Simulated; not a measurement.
# NaCa15S16, r2SCAN: a self-consistent calculation at fixed positions

Program: an electronic-structure code (development build), plane waves with its own PAW datasets. The cell is a crystal's, with a point defect. It was generated, and needn't be a real material.

## Input

Lengths are in Å, energies in eV and positions fractional. Keys for the starting density, mixing and convergence are left out.

```yaml
crystal:
  lattice:
    - [-5.73366229, 5.73366229, 5.73366229]
    - [5.73366229, -5.73366229, 5.73366229]
    - [5.73366229, 5.73366229, -5.73366229]
  atoms:
    - { symbol: Na, position: [0.0, 0.0, 0.0] }
    - { symbol: Ca, position: [0.0, 0.25, 0.75] }
    - { symbol: Ca, position: [0.0, 0.5, 0.5] }
    - { symbol: Ca, position: [0.0, 0.75, 0.25] }
    - { symbol: Ca, position: [0.25, 0.0, 0.75] }
    - { symbol: Ca, position: [0.25, 0.25, 0.5] }
    - { symbol: Ca, position: [0.25, 0.5, 0.25] }
    - { symbol: Ca, position: [0.25, 0.75, 0.0] }
    - { symbol: Ca, position: [0.5, 0.0, 0.5] }
    - { symbol: Ca, position: [0.5, 0.25, 0.25] }
    - { symbol: Ca, position: [0.5, 0.5, 0.0] }
    - { symbol: Ca, position: [0.5, 0.75, 0.75] }
    - { symbol: Ca, position: [0.75, 0.0, 0.25] }
    - { symbol: Ca, position: [0.75, 0.25, 0.0] }
    - { symbol: Ca, position: [0.75, 0.5, 0.75] }
    - { symbol: Ca, position: [0.75, 0.75, 0.5] }
    - { symbol: S, position: [0.5, 0.5, 0.5] }
    - { symbol: S, position: [0.5, 0.75, 0.25] }
    - { symbol: S, position: [0.5, 0.0, 0.0] }
    - { symbol: S, position: [0.5, 0.25, 0.75] }
    - { symbol: S, position: [0.75, 0.5, 0.25] }
    - { symbol: S, position: [0.75, 0.75, 0.0], spin: 0.1667 }
    - { symbol: S, position: [0.75, 0.0, 0.75], spin: 0.1667 }
    - { symbol: S, position: [0.75, 0.25, 0.5] }
    - { symbol: S, position: [0.0, 0.5, 0.0] }
    - { symbol: S, position: [0.0, 0.75, 0.75], spin: 0.1667 }
    - { symbol: S, position: [0.0, 0.0, 0.5] }
    - { symbol: S, position: [0.0, 0.25, 0.25], spin: 0.1667 }
    - { symbol: S, position: [0.25, 0.5, 0.75] }
    - { symbol: S, position: [0.25, 0.75, 0.5] }
    - { symbol: S, position: [0.25, 0.0, 0.25], spin: 0.1667 }
    - { symbol: S, position: [0.25, 0.25, 0.0], spin: 0.1667 }
kpoints:
  mp_grid: { grid: [3, 3, 3], shift: [0.0, 0.0, 0.0] }
magnetization:
  spin_polarized: true
scf:
  occupations: { method: fermi_dirac }
hamiltonian:
  pseudopotentials: { kind: paw }
  xc: r2scan
basis:
  ecutwfc: 500
```

## Result

- Free energy: -43381.5647 eV per cell, -1355.6739 eV per atom (its zero depends on the PAW datasets)
- Energy extrapolated to zero smearing: -43381.4420 eV per cell
- Valence electrons: 255
- k-points at the start of the run: 4
- Spin: collinear, with every site's spin moment under 0.01 μB

Electrons near each atom are the smooth valence density's integral over a sphere (radii in Å: Na 1.40, Ca 1.40, S 1.32). The spheres may overlap, only waves up to 11 Å⁻¹ are summed, and the values aren't ionic charges.

| Atom | Electrons |
|---|---|
| Na 1 | 8.29 |
| Ca 2 | 8.41 |
| Ca 3 | 8.41 |
| Ca 4 | 8.41 |
| Ca 5 | 8.41 |
| Ca 6 | 8.41 |
| Ca 7 | 8.41 |
| Ca 8 | 8.41 |
| Ca 9 | 8.41 |
| Ca 10 | 8.41 |
| Ca 11 | 8.41 |
| Ca 12 | 8.41 |
| Ca 13 | 8.41 |
| Ca 14 | 8.41 |
| Ca 15 | 8.41 |
| Ca 16 | 8.41 |
| S 17 | 5.40 |
| S 18 | 5.40 |
| S 19 | 5.40 |
| S 20 | 5.40 |
| S 21 | 5.40 |
| S 22 | 5.37 |
| S 23 | 5.37 |
| S 24 | 5.40 |
| S 25 | 5.40 |
| S 26 | 5.37 |
| S 27 | 5.40 |
| S 28 | 5.37 |
| S 29 | 5.40 |
| S 30 | 5.40 |
| S 31 | 5.37 |
| S 32 | 5.37 |

Long-wave Fourier components of the smooth valence density, as its integral over the cell times exp(-iG·r), in electrons:

| h k l | d, Å | Re | Im |
|---|---|---|---|
| 0 0 1 | 8.109 | -0.42 | 0.00 |
| 0 1 0 | 8.109 | -0.42 | 0.00 |
| 0 1 -1 | 8.109 | -0.42 | 0.00 |
| 1 0 0 | 8.109 | -0.42 | 0.00 |
| 1 0 -1 | 8.109 | -0.42 | 0.00 |
| 1 -1 0 | 8.109 | -0.42 | 0.00 |
| 0 1 1 | 4.681 | 0.21 | 0.00 |
| 0 1 -2 | 4.681 | 0.21 | 0.00 |
| 1 0 1 | 4.681 | 0.21 | 0.00 |
| 1 0 -2 | 4.681 | 0.21 | 0.00 |
| 1 -2 0 | 4.681 | 0.21 | 0.00 |
| 1 -2 1 | 4.681 | 0.21 | 0.00 |
| 2 -1 0 | 4.681 | 0.21 | 0.00 |
| 2 -1 -1 | 4.681 | 0.21 | 0.00 |

This state isn't known to be the ground state.
